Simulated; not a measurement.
# O6ReTbK2, r2SCAN: a self-consistent calculation at fixed positions

Program: an electronic-structure code (development build), plane waves with its own PAW datasets. The cell is a known structure type with other elements put in, at an estimated volume. It was generated, and needn't be a real material.

## Input

Lengths are in Å, energies in eV and positions fractional. Keys for the starting density, mixing and convergence are left out.

```yaml
crystal:
  lattice:
    - [0.0, 4.195956, 4.195956]
    - [4.195956, 0.0, 4.195956]
    - [4.195956, 4.195956, 0.0]
  atoms:
    - { symbol: O, position: [0.75, 0.25, 0.25] }
    - { symbol: O, position: [0.25, 0.75, 0.25] }
    - { symbol: O, position: [0.25, 0.75, 0.75] }
    - { symbol: O, position: [0.75, 0.25, 0.75] }
    - { symbol: O, position: [0.25, 0.25, 0.75] }
    - { symbol: O, position: [0.75, 0.75, 0.25] }
    - { symbol: Re, position: [0.0, 0.0, 0.0] }
    - { symbol: Tb, position: [0.5, 0.5, 0.5] }
    - { symbol: K, position: [0.25, 0.25, 0.25] }
    - { symbol: K, position: [0.75, 0.75, 0.75] }
kpoints:
  mp_grid: { grid: [4, 4, 4], shift: [0.0, 0.0, 0.0] }
magnetization:
  spin_polarized: false
scf:
  occupations: { method: fermi_dirac }
  lower_state_search: standard
hamiltonian:
  pseudopotentials: { kind: paw }
  xc: r2scan
basis:
  ecutwfc: 500
```

## Result

- Free energy: -27332.7171 eV per cell, -2733.2717 eV per atom (its zero depends on the PAW datasets)
- Energy extrapolated to zero smearing: -27332.6737 eV per cell
- Valence electrons: 88
- k-points at the start of the run: 36 (the crystal's symmetry wasn't imposed)
- Spin: not polarised

Electrons near each atom are the smooth valence density's integral over a sphere (radii in Å: O 0.95, Re 1.40, Tb 1.40, K 1.40). The spheres may overlap, only waves up to 11 Å⁻¹ are summed, and the values aren't ionic charges.

| Atom | Electrons |
|---|---|
| O 1 | 5.64 |
| O 2 | 5.64 |
| O 3 | 5.64 |
| O 4 | 5.64 |
| O 5 | 5.64 |
| O 6 | 5.64 |
| Re 7 | 13.29 |
| Tb 8 | 17.41 |
| K 9 | 7.85 |
| K 10 | 7.85 |

Long-wave Fourier components of the smooth valence density, as its integral over the cell times exp(-iG·r), in electrons:

| h k l | d, Å | Re | Im |
|---|---|---|---|
| 0 0 1 | 4.845 | -3.85 | 0.00 |
| 0 1 0 | 4.845 | -3.84 | 0.00 |
| 1 0 0 | 4.845 | -3.85 | 0.00 |
| 1 1 1 | 4.845 | -3.85 | 0.00 |
| 0 1 1 | 4.196 | 22.2 | 0.00 |
| 1 0 1 | 4.196 | 22.2 | 0.00 |
| 1 1 0 | 4.196 | 22.2 | 0.00 |
| 0 1 -1 | 2.967 | 20.3 | 0.00 |
| 1 0 -1 | 2.967 | 20.2 | 0.00 |
| 1 1 2 | 2.967 | 20.2 | 0.00 |
| 1 2 1 | 2.967 | 20.3 | 0.00 |
| 1 -1 0 | 2.967 | 20.3 | 0.00 |
| 2 1 1 | 2.967 | 20.2 | 0.00 |
| 0 1 2 | 2.530 | -3.51 | 0.00 |

This state isn't known to be the ground state.
